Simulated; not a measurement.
# Cr4N3C, r2SCAN: a self-consistent calculation at fixed positions

Program: an electronic-structure code (development build), plane waves with its own PAW datasets. The cell is a crystal's, with a point defect. It was generated, and needn't be a real material.

## Input

Lengths are in Å, energies in eV and positions fractional. Keys for the starting density, mixing and convergence are left out.

```yaml
crystal:
  lattice:
    - [-2.002268, 4.119884, 2.107522]
    - [1.999345, -1.995204, 4.082645]
    - [2.055846, 2.079726, 0.014011]
  atoms:
    - { symbol: Cr, position: [0.019969, 0.00258, 0.947606] }
    - { symbol: Cr, position: [0.004153, 0.519334, 0.435579] }
    - { symbol: Cr, position: [0.522308, 0.741479, 0.739287] }
    - { symbol: Cr, position: [0.501426, 0.233416, 0.245319] }
    - { symbol: "N", position: [0.253644, 0.397548, 0.925444] }
    - { symbol: "N", position: [0.256159, 0.892489, 0.355117] }
    - { symbol: C, position: [0.738767, 0.135696, 0.686328] }
    - { symbol: "N", position: [0.756429, 0.655551, 0.130324] }
kpoints:
  mp_grid: { grid: [4, 4, 6], shift: [0.0, 0.5, 0.5] }
magnetization:
  spin_polarized: false
scf:
  occupations: { method: fermi_dirac }
  lower_state_search: "off"
hamiltonian:
  pseudopotentials: { kind: paw }
  xc: r2scan
basis:
  ecutwfc: 500
```

## Result

- Free energy: -14937.0756 eV per cell, -1867.1344 eV per atom (its zero depends on the PAW datasets)
- Energy extrapolated to zero smearing: -14936.8959 eV per cell
- Valence electrons: 75
- k-points at the start of the run: 48
- Spin: not polarised

Electrons near each atom are the smooth valence density's integral over a sphere (radii in Å: Cr 1.40, N 1.02, C 1.06). The spheres may overlap, only waves up to 11 Å⁻¹ are summed, and the values aren't ionic charges.

| Atom | Electrons |
|---|---|
| Cr 1 | 14.37 |
| Cr 2 | 14.42 |
| Cr 3 | 14.43 |
| Cr 4 | 14.46 |
| N 5 | 5.11 |
| N 6 | 5.13 |
| C 7 | 4.10 |
| N 8 | 5.15 |

Long-wave Fourier components of the smooth valence density, as its integral over the cell times exp(-iG·r), in electrons:

| h k l | d, Å | Re | Im |
|---|---|---|---|
| 0 1 0 | 4.907 | 0.39 | 2.46 |
| 1 0 0 | 4.748 | -0.31 | -1.00 |
| 1 -1 0 | 3.705 | 1.49 | -2.71 |
| 1 1 0 | 3.179 | -2.94 | 0.05 |
| 1 0 1 | 2.806 | -1.05 | -1.24 |
| 0 0 1 | 2.783 | 2.17 | -2.01 |
| 1 -1 1 | 2.481 | -1.26 | 8.39 |
| 0 1 1 | 2.472 | -0.32 | 1.80 |
| 0 2 0 | 2.453 | 0.06 | -3.79 |
| 1 1 1 | 2.394 | 21.6 | 7.21 |
| 2 0 0 | 2.374 | 20.9 | -4.43 |
| 0 1 -1 | 2.372 | 20.1 | -6.17 |
| 1 -2 0 | 2.329 | 20.9 | -5.13 |
| 2 -1 0 | 2.277 | -0.94 | -1.20 |

This state isn't known to be the ground state.
